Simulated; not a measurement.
# Au2Sc2, LDA with spin-orbit coupling: a self-consistent calculation at fixed positions

Program: an electronic-structure code (development build), plane waves with its own PAW datasets. The cell is a crystal's, with a point defect. It was generated, and needn't be a real material.

## Input

Lengths are in Å, energies in eV and positions fractional. Keys for the starting density, mixing and convergence are left out.

```yaml
crystal:
  lattice:
    - [6.619754, 0.005768, -0.03202]
    - [0.002884, 3.354554, 0.003215]
    - [-0.01601, 0.003215, 3.30672]
  atoms:
    - { symbol: Au, position: [0.227697, 0.502002, 0.465098] }
    - { symbol: Sc, position: [0.751155, 0.556651, 0.570674] }
    - { symbol: Au, position: [0.004909, 0.005942, 0.992743] }
    - { symbol: Sc, position: [0.484287, 0.021722, 0.049143] }
kpoints:
  mp_grid: { grid: [3, 5, 5], shift: [0.5, 0.0, 0.0] }
magnetization:
  noncollinear: true
  spin_orbit: true
scf:
  occupations: { method: fermi_dirac }
hamiltonian:
  pseudopotentials: { kind: paw_fr }
  xc: lda
basis:
  ecutwfc: 420
```

## Result

- Free energy: -29981.8079 eV per cell, -7495.4520 eV per atom (its zero depends on the PAW datasets)
- Energy extrapolated to zero smearing: -29981.7361 eV per cell
- Valence electrons: 60
- k-points at the start of the run: 38
- Spin: spinor wavefunctions, with every site's spin moment under 0.01 μB

Electrons near each atom are the smooth valence density's integral over a sphere (radii in Å: Au 1.40, Sc 1.40). The spheres may overlap, only waves up to 11 Å⁻¹ are summed, and the values aren't ionic charges.

| Atom | Electrons |
|---|---|
| Au 1 | 17.97 |
| Sc 2 | 9.73 |
| Au 3 | 17.98 |
| Sc 4 | 9.72 |

Long-wave Fourier components of the smooth valence density, as its integral over the cell times exp(-iG·r), in electrons:

| h k l | d, Å | Re | Im |
|---|---|---|---|
| 1 0 0 | 6.620 | 9.95 | -8.77 |
| 0 1 0 | 3.354 | 0.36 | 1.15 |
| 2 0 0 | 3.310 | 0.32 | -2.72 |
| 0 0 1 | 3.307 | 0.63 | -1.32 |
| 1 1 0 | 2.994 | 1.64 | 5.17 |
| 1 -1 0 | 2.990 | 5.94 | 4.22 |
| 1 0 -1 | 2.970 | 9.43 | 2.51 |
| 1 0 1 | 2.947 | -1.34 | 6.70 |
| 2 1 0 | 2.358 | 27.2 | -0.01 |
| 0 1 1 | 2.357 | 25.7 | -3.77 |
| 2 -1 0 | 2.354 | 26.9 | 5.67 |
| 0 1 -1 | 2.353 | 27.4 | -1.51 |
| 2 0 -1 | 2.351 | 26.7 | 4.07 |
| 2 0 1 | 2.328 | 25.9 | 1.36 |

This state isn't known to be the ground state.
